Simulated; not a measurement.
# Hg3La, r2SCAN: a self-consistent calculation at fixed positions

Program: an electronic-structure code (development build), plane waves with its own PAW datasets. The cell is a known structure type with other elements put in, at an estimated volume. It was generated, and needn't be a real material.

## Input

Lengths are in Å, energies in eV and positions fractional. Keys for the starting density, mixing and convergence are left out.

```yaml
crystal:
  lattice:
    - [4.774436, 0.0, 0.0]
    - [0.0, 4.774436, 0.0]
    - [0.0, 0.0, 4.774436]
  atoms:
    - { symbol: Hg, position: [0.0, 0.5, 0.5] }
    - { symbol: Hg, position: [0.5, 0.0, 0.5] }
    - { symbol: Hg, position: [0.5, 0.5, 0.0] }
    - { symbol: La, position: [0.0, 0.0, 0.0] }
kpoints:
  mp_grid: { grid: [4, 4, 4], shift: [0.0, 0.0, 0.0] }
magnetization:
  spin_polarized: false
scf:
  occupations: { method: methfessel_paxton, width: 0.134 }
  lower_state_search: "off"
hamiltonian:
  pseudopotentials: { kind: paw }
  xc: r2scan
basis:
  ecutwfc: 500
```

## Result

- Free energy: -47749.6952 eV per cell, -11937.4238 eV per atom (its zero depends on the PAW datasets)
- Energy extrapolated to zero smearing: -47749.6917 eV per cell
- Valence electrons: 71
- k-points at the start of the run: 10
- Spin: not polarised

Electrons near each atom are the smooth valence density's integral over a sphere (radii in Å: Hg 1.40, La 1.40). The spheres may overlap, only waves up to 11 Å⁻¹ are summed, and the values aren't ionic charges.

| Atom | Electrons |
|---|---|
| Hg 1 | 18.59 |
| Hg 2 | 18.59 |
| Hg 3 | 18.59 |
| La 4 | 8.14 |

Long-wave Fourier components of the smooth valence density, as its integral over the cell times exp(-iG·r), in electrons:

| h k l | d, Å | Re | Im |
|---|---|---|---|
| 0 0 1 | 4.774 | -9.43 | 0.00 |
| 0 1 0 | 4.774 | -9.43 | 0.00 |
| 1 0 0 | 4.774 | -9.43 | 0.00 |
| 0 1 1 | 3.376 | -9.03 | 0.00 |
| 0 1 -1 | 3.376 | -9.03 | 0.00 |
| 1 0 1 | 3.376 | -9.03 | 0.00 |
| 1 0 -1 | 3.376 | -9.03 | 0.00 |
| 1 1 0 | 3.376 | -9.03 | 0.00 |
| 1 -1 0 | 3.376 | -9.03 | 0.00 |
| 1 1 1 | 2.756 | 38.1 | 0.00 |
| 1 1 -1 | 2.756 | 38.1 | 0.00 |
| 1 -1 1 | 2.756 | 38.1 | 0.00 |
| 1 -1 -1 | 2.756 | 38.1 | 0.00 |
| 0 0 2 | 2.387 | 32.3 | 0.00 |

This state isn't known to be the ground state.
